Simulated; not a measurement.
# AsSn3, r2SCAN: a self-consistent calculation at fixed positions

Program: an electronic-structure code (development build), plane waves with its own PAW datasets. The cell is a known structure type with other elements put in, at an estimated volume. It was generated, and needn't be a real material.

## Input

Lengths are in Å, energies in eV and positions fractional. Keys for the starting density, mixing and convergence are left out.

```yaml
crystal:
  lattice:
    - [4.524239, 0.0, 0.0]
    - [0.0, 4.524239, 0.0]
    - [0.0, 0.0, 4.524239]
  atoms:
    - { symbol: As, position: [0.0, 0.0, 0.0] }
    - { symbol: Sn, position: [0.0, 0.5, 0.5] }
    - { symbol: Sn, position: [0.5, 0.0, 0.5] }
    - { symbol: Sn, position: [0.5, 0.5, 0.0] }
kpoints:
  mp_grid: { grid: [4, 4, 4], shift: [0.5, 0.5, 0.5] }
magnetization:
  spin_polarized: false
scf:
  occupations: { method: gaussian, width: 0.0586 }
  lower_state_search: "off"
hamiltonian:
  pseudopotentials: { kind: paw }
  xc: r2scan
basis:
  ecutwfc: 500
```

## Result

- Free energy: -22978.9721 eV per cell, -5744.7430 eV per atom (its zero depends on the PAW datasets)
- Energy extrapolated to zero smearing: -22978.9651 eV per cell
- Valence electrons: 57
- k-points at the start of the run: 4
- Spin: not polarised

Electrons near each atom are the smooth valence density's integral over a sphere (radii in Å: As 1.40, Sn 1.40). The spheres may overlap, only waves up to 11 Å⁻¹ are summed, and the values aren't ionic charges.

| Atom | Electrons |
|---|---|
| As 1 | 13.87 |
| Sn 2 | 12.19 |
| Sn 3 | 12.19 |
| Sn 4 | 12.19 |

Long-wave Fourier components of the smooth valence density, as its integral over the cell times exp(-iG·r), in electrons:

| h k l | d, Å | Re | Im |
|---|---|---|---|
| 0 0 1 | 4.524 | 1.65 | 0.00 |
| 0 1 0 | 4.524 | 1.65 | 0.00 |
| 1 0 0 | 4.524 | 1.65 | 0.00 |
| 0 1 1 | 3.199 | 1.92 | 0.00 |
| 0 1 -1 | 3.199 | 1.92 | 0.00 |
| 1 0 1 | 3.199 | 1.92 | 0.00 |
| 1 0 -1 | 3.199 | 1.92 | 0.00 |
| 1 1 0 | 3.199 | 1.92 | 0.00 |
| 1 -1 0 | 3.199 | 1.92 | 0.00 |
| 1 1 1 | 2.612 | 30.5 | 0.00 |
| 1 1 -1 | 2.612 | 30.5 | 0.00 |
| 1 -1 1 | 2.612 | 30.5 | 0.00 |
| 1 -1 -1 | 2.612 | 30.5 | 0.00 |
| 0 0 2 | 2.262 | 26.2 | 0.00 |

This state isn't known to be the ground state.
